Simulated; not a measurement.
# Sb4Os2, r2SCAN: a self-consistent calculation at fixed positions

Program: an electronic-structure code (development build), plane waves with its own PAW datasets. The cell is strained, with displaced atoms. It was generated, and needn't be a real material.

## Input

Lengths are in Å, energies in eV and positions fractional. Keys for the starting density, mixing and convergence are left out.

```yaml
crystal:
  lattice:
    - [5.978106, 0.00067, 0.002555]
    - [0.000753, 6.726519, -0.000656]
    - [0.001381, -0.000315, 3.229457]
  atoms:
    - { symbol: Sb, position: [0.17903, 0.339485, 0.017718] }
    - { symbol: Sb, position: [0.825772, 0.636448, 0.979929] }
    - { symbol: Sb, position: [0.682286, 0.144493, 0.494219] }
    - { symbol: Sb, position: [0.317609, 0.873808, 0.503372] }
    - { symbol: Os, position: [0.992211, 0.017749, 0.977072] }
    - { symbol: Os, position: [0.470929, 0.506194, 0.513053] }
kpoints:
  mp_grid: { grid: [3, 3, 6], shift: [0.5, 0.5, 0.0] }
magnetization:
  spin_polarized: false
scf:
  occupations: { method: fermi_dirac }
  lower_state_search: "off"
hamiltonian:
  pseudopotentials: { kind: paw }
  xc: r2scan
basis:
  ecutwfc: 500
```

## Result

- Free energy: -48791.5357 eV per cell, -8131.9226 eV per atom (its zero depends on the PAW datasets)
- Energy extrapolated to zero smearing: -48791.5316 eV per cell
- Valence electrons: 92
- k-points at the start of the run: 28
- Spin: not polarised

Electrons near each atom are the smooth valence density's integral over a sphere (radii in Å: Sb 1.40, Os 1.40). The spheres may overlap, only waves up to 11 Å⁻¹ are summed, and the values aren't ionic charges.

| Atom | Electrons |
|---|---|
| Sb 1 | 13.40 |
| Sb 2 | 13.16 |
| Sb 3 | 13.30 |
| Sb 4 | 13.25 |
| Os 5 | 15.11 |
| Os 6 | 14.90 |

Long-wave Fourier components of the smooth valence density, as its integral over the cell times exp(-iG·r), in electrons:

| h k l | d, Å | Re | Im |
|---|---|---|---|
| 0 1 0 | 6.726 | 1.59 | -3.20 |
| 1 0 0 | 5.978 | 1.04 | -2.01 |
| 1 1 0 | 4.469 | 11.4 | -0.89 |
| 1 -1 0 | 4.468 | 12.6 | 2.50 |
| 0 2 0 | 3.363 | 11.9 | -3.62 |
| 0 0 1 | 3.229 | -0.17 | 2.25 |
| 2 0 0 | 2.989 | -4.84 | 4.42 |
| 1 2 0 | 2.932 | 28.8 | -2.74 |
| 1 -2 0 | 2.931 | -31.4 | 1.30 |
| 0 1 -1 | 2.912 | -2.17 | -1.74 |
| 0 1 1 | 2.911 | -5.94 | -1.18 |
| 1 0 1 | 2.842 | 30.4 | 2.59 |
| 1 0 -1 | 2.840 | 32.9 | 1.20 |
| 2 1 0 | 2.732 | -20.4 | -2.08 |

This state isn't known to be the ground state.
